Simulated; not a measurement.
# Te8In8Br8P, PBE: a self-consistent calculation at fixed positions

Program: an electronic-structure code (development build), plane waves with its own PAW datasets. The cell is a crystal's, with a point defect. It was generated, and needn't be a real material.

## Input

Lengths are in Å, energies in eV and positions fractional. Keys for the starting density, mixing and convergence are left out.

```yaml
crystal:
  lattice:
    - [3.52625, -0.270209, -7.449567]
    - [-0.041285, 7.43708, 0.255344]
    - [10.675408, 0.190112, 7.865617]
  atoms:
    - { symbol: Te, position: [0.159574, 0.101203, 0.61581] }
    - { symbol: Te, position: [0.65435, 0.131541, 0.105754] }
    - { symbol: Te, position: [0.325959, 0.647275, 0.379142] }
    - { symbol: Te, position: [0.828595, 0.649225, 0.887851] }
    - { symbol: Te, position: [0.339855, 0.868223, 0.888899] }
    - { symbol: Te, position: [0.822308, 0.841193, 0.394829] }
    - { symbol: Te, position: [0.167044, 0.371582, 0.12093] }
    - { symbol: Te, position: [0.677312, 0.348122, 0.609663] }
    - { symbol: In, position: [0.385102, 0.286772, 0.493586] }
    - { symbol: In, position: [0.87748, 0.288328, 0.005413] }
    - { symbol: In, position: [0.128547, 0.795277, 0.50939] }
    - { symbol: In, position: [0.633848, 0.784155, 0.023349] }
    - { symbol: In, position: [0.119844, 0.684005, 0.007048] }
    - { symbol: In, position: [0.638587, 0.708254, 0.520092] }
    - { symbol: In, position: [0.363304, 0.173716, 0.998279] }
    - { symbol: In, position: [0.853999, 0.19659, 0.493142] }
    - { symbol: Br, position: [0.421808, 0.082791, 0.344533] }
    - { symbol: Br, position: [0.928647, 0.095136, 0.850628] }
    - { symbol: Br, position: [0.052664, 0.584977, 0.671562] }
    - { symbol: Br, position: [0.593453, 0.592336, 0.163153] }
    - { symbol: Br, position: [0.074696, 0.901793, 0.155894] }
    - { symbol: Br, position: [0.598039, 0.883943, 0.655301] }
    - { symbol: Br, position: [0.422322, 0.392805, 0.843702] }
    - { symbol: Br, position: [0.933037, 0.391529, 0.332882] }
    - { symbol: P, position: [0.916608, 0.567964, 0.163127] }
kpoints:
  mp_grid: { grid: [3, 3, 2], shift: [0.5, 0.5, 0.0] }
magnetization:
  spin_polarized: false
scf:
  occupations: { method: fermi_dirac, width: 0.0872 }
  lower_state_search: "off"
hamiltonian:
  pseudopotentials: { kind: paw }
  xc: pbe
basis:
  ecutwfc: 420
```

## Result

- Free energy: -123649.7940 eV per cell, -4945.9918 eV per atom (its zero depends on the PAW datasets)
- Energy extrapolated to zero smearing: -123649.6983 eV per cell
- Valence electrons: 293
- k-points at the start of the run: 10
- Spin: not polarised

Electrons near each atom are the smooth valence density's integral over a sphere (radii in Å: Te 1.40, In 1.40, Br 1.40, P 1.39). The spheres may overlap, only waves up to 11 Å⁻¹ are summed, and the values aren't ionic charges.

| Atom | Electrons |
|---|---|
| Te 1 | 14.11 |
| Te 2 | 14.25 |
| Te 3 | 14.04 |
| Te 4 | 14.11 |
| Te 5 | 14.12 |
| Te 6 | 14.20 |
| Te 7 | 14.17 |
| Te 8 | 14.19 |
| In 9 | 11.44 |
| In 10 | 11.51 |
| In 11 | 11.45 |
| In 12 | 11.55 |
| In 13 | 11.53 |
| In 14 | 11.63 |
| In 15 | 11.54 |
| In 16 | 11.45 |
| Br 17 | 6.07 |
| Br 18 | 6.05 |
| Br 19 | 6.02 |
| Br 20 | 6.16 |
| Br 21 | 6.04 |
| Br 22 | 6.17 |
| Br 23 | 6.04 |
| Br 24 | 6.07 |
| P 25 | 4.22 |

Long-wave Fourier components of the smooth valence density, as the integral over the cell of the density times exp(-iG·r), in electrons:

| h k l | d, Å | Re | Im |
|---|---|---|---|
| 0 0 1 | 13.013 | 3.45 | -5.81 |
| 1 0 0 | 8.078 | 4.87 | 6.64 |
| 1 0 -1 | 7.537 | 3.09 | -1.23 |
| 0 1 0 | 7.424 | 1.39 | 6.59 |
| 0 0 2 | 6.506 | 84.7 | -9.80 |
| 0 1 1 | 6.499 | -3.22 | 6.12 |
| 0 1 -1 | 6.399 | -4.30 | -7.82 |
| 1 0 1 | 6.343 | 1.65 | -3.80 |
| 1 -1 0 | 5.642 | -5.61 | -7.58 |
| 1 0 -2 | 5.617 | -9.71 | 9.31 |
| 1 -1 -1 | 5.478 | -49.8 | -2.65 |
| 1 1 0 | 5.306 | -8.73 | -1.32 |
| 1 1 -1 | 5.118 | -54.8 | -7.31 |
| 0 1 2 | 4.937 | -37.3 | 1.31 |

This state isn't known to be the ground state.
